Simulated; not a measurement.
# YbGe2Pd2, PBE: a self-consistent calculation at fixed positions

Program: an electronic-structure code (development build), plane waves with its own PAW datasets. The cell matches entry 1540945 of the Crystallography Open Database, at 0.998 times its volume per atom.

## Input

Lengths are in Å, energies in eV and positions fractional. Keys for the starting density, mixing and convergence are left out.

```yaml
crystal:
  lattice:
    - [-2.14046838, 2.14046838, 4.99680779]
    - [2.14046838, -2.14046838, 4.99680779]
    - [2.14046838, 2.14046838, -4.99680779]
  atoms:
    - { symbol: Yb, position: [0.0, 0.0, 0.0] }
    - { symbol: Ge, position: [0.375, 0.375, 0.0] }
    - { symbol: Ge, position: [0.625, 0.625, 0.0] }
    - { symbol: Pd, position: [0.75, 0.25, 0.5] }
    - { symbol: Pd, position: [0.25, 0.75, 0.5] }
kpoints:
  mp_grid: { grid: [5, 5, 6], shift: [0.5, 0.5, 0.0] }
magnetization:
  spin_polarized: true
scf:
  occupations: { method: fermi_dirac }
hamiltonian:
  pseudopotentials: { kind: paw }
  xc: pbe
basis:
  ecutwfc: 420
```

## Result

- Free energy: -36334.2865 eV per cell, -7266.8573 eV per atom (its zero depends on the PAW datasets)
- Energy extrapolated to zero smearing: -36334.1980 eV per cell
- Valence electrons: 88
- k-points at the start of the run: 48
- Spin: collinear, with every site's spin moment under 0.01 μB

Electrons near each atom are the smooth valence density's integral over a sphere (radii in Å: Yb 1.40, Ge 1.40, Pd 1.40). The spheres may overlap, only waves up to 11 Å⁻¹ are summed, and the values aren't ionic charges.

| Atom | Electrons |
|---|---|
| Yb 1 | 21.95 |
| Ge 2 | 13.29 |
| Ge 3 | 13.29 |
| Pd 4 | 17.56 |
| Pd 5 | 17.56 |

Long-wave Fourier components of the smooth valence density, as its integral over the cell times exp(-iG·r), in electrons:

| h k l | d, Å | Re | Im |
|---|---|---|---|
| 1 1 -1 | 4.997 | -10.1 | 0.00 |
| 0 1 0 | 3.935 | 3.15 | 0.00 |
| 0 1 -1 | 3.935 | 3.15 | 0.00 |
| 1 0 0 | 3.935 | 3.15 | 0.00 |
| 1 0 -1 | 3.935 | 3.15 | 0.00 |
| 0 0 1 | 3.027 | 12.4 | 0.00 |
| 1 -1 0 | 3.027 | 12.4 | 0.00 |
| 1 2 -2 | 2.629 | 27.6 | 0.00 |
| 1 2 -1 | 2.629 | 27.6 | 0.00 |
| 2 1 -2 | 2.629 | 27.6 | 0.00 |
| 2 1 -1 | 2.629 | 27.6 | 0.00 |
| 0 2 -1 | 2.589 | 35.3 | 0.00 |
| 1 1 0 | 2.589 | 35.3 | 0.00 |
| 1 1 -2 | 2.589 | 35.3 | 0.00 |

This state isn't known to be the ground state.
